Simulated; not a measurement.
# Rh3Mo, RPBE: a self-consistent calculation at fixed positions

Program: an electronic-structure code (development build), plane waves with its own PAW datasets. The cell is a known structure type with other elements put in, then strained and with its atoms displaced. It was generated, and needn't be a real material.

## Input

Lengths are in Å, energies in eV and positions fractional. Keys for the starting density, mixing and convergence are left out.

```yaml
crystal:
  lattice:
    - [3.794941, 0.111844, 0.084561]
    - [0.111844, 3.926653, -0.001328]
    - [0.084561, -0.001328, 3.75407]
  atoms:
    - { symbol: Rh, position: [0.016595, 0.482854, 0.501537] }
    - { symbol: Rh, position: [0.509626, 0.973197, 0.546823] }
    - { symbol: Rh, position: [0.518357, 0.533185, 0.98896] }
    - { symbol: Mo, position: [0.958189, 0.014441, 0.967476] }
kpoints:
  mp_grid: { grid: [5, 5, 5], shift: [0.5, 0.5, 0.5] }
magnetization:
  spin_polarized: false
scf:
  occupations: { method: methfessel_paxton, width: 0.0883 }
  lower_state_search: "off"
hamiltonian:
  pseudopotentials: { kind: paw }
  xc: rpbe
basis:
  ecutwfc: 420
```

## Result

- Free energy: -24193.9615 eV per cell, -6048.4904 eV per atom (its zero depends on the PAW datasets)
- Energy extrapolated to zero smearing: -24193.9615 eV per cell
- Valence electrons: 65
- k-points at the start of the run: 63
- Spin: not polarised

Electrons near each atom are the smooth valence density's integral over a sphere (radii in Å: Rh 1.40, Mo 1.40). The spheres may overlap, only waves up to 11 Å⁻¹ are summed, and the values aren't ionic charges.

| Atom | Electrons |
|---|---|
| Rh 1 | 16.57 |
| Rh 2 | 16.73 |
| Rh 3 | 16.67 |
| Mo 4 | 12.93 |

Long-wave Fourier components of the smooth valence density, as its integral over the cell times exp(-iG·r), in electrons:

| h k l | d, Å | Re | Im |
|---|---|---|---|
| 0 1 0 | 3.922 | -3.07 | 2.54 |
| 1 0 0 | 3.787 | -3.45 | 3.38 |
| 0 0 1 | 3.751 | -2.85 | 6.56 |
| 1 1 0 | 2.807 | -3.54 | -3.11 |
| 1 0 1 | 2.727 | -4.21 | 1.31 |
| 0 1 -1 | 2.714 | -1.88 | -2.56 |
| 0 1 1 | 2.707 | -2.81 | 4.37 |
| 1 -1 0 | 2.649 | -2.88 | 7.38 |
| 1 0 -1 | 2.607 | -2.94 | 5.17 |
| 1 1 1 | 2.282 | 28.6 | -1.55 |
| 1 1 -1 | 2.214 | 27.0 | 0.00 |
| 1 -1 1 | 2.198 | 25.8 | -1.57 |
| 1 -1 -1 | 2.131 | 26.4 | -0.10 |
| 0 2 0 | 1.961 | 22.3 | 0.14 |

This state isn't known to be the ground state.
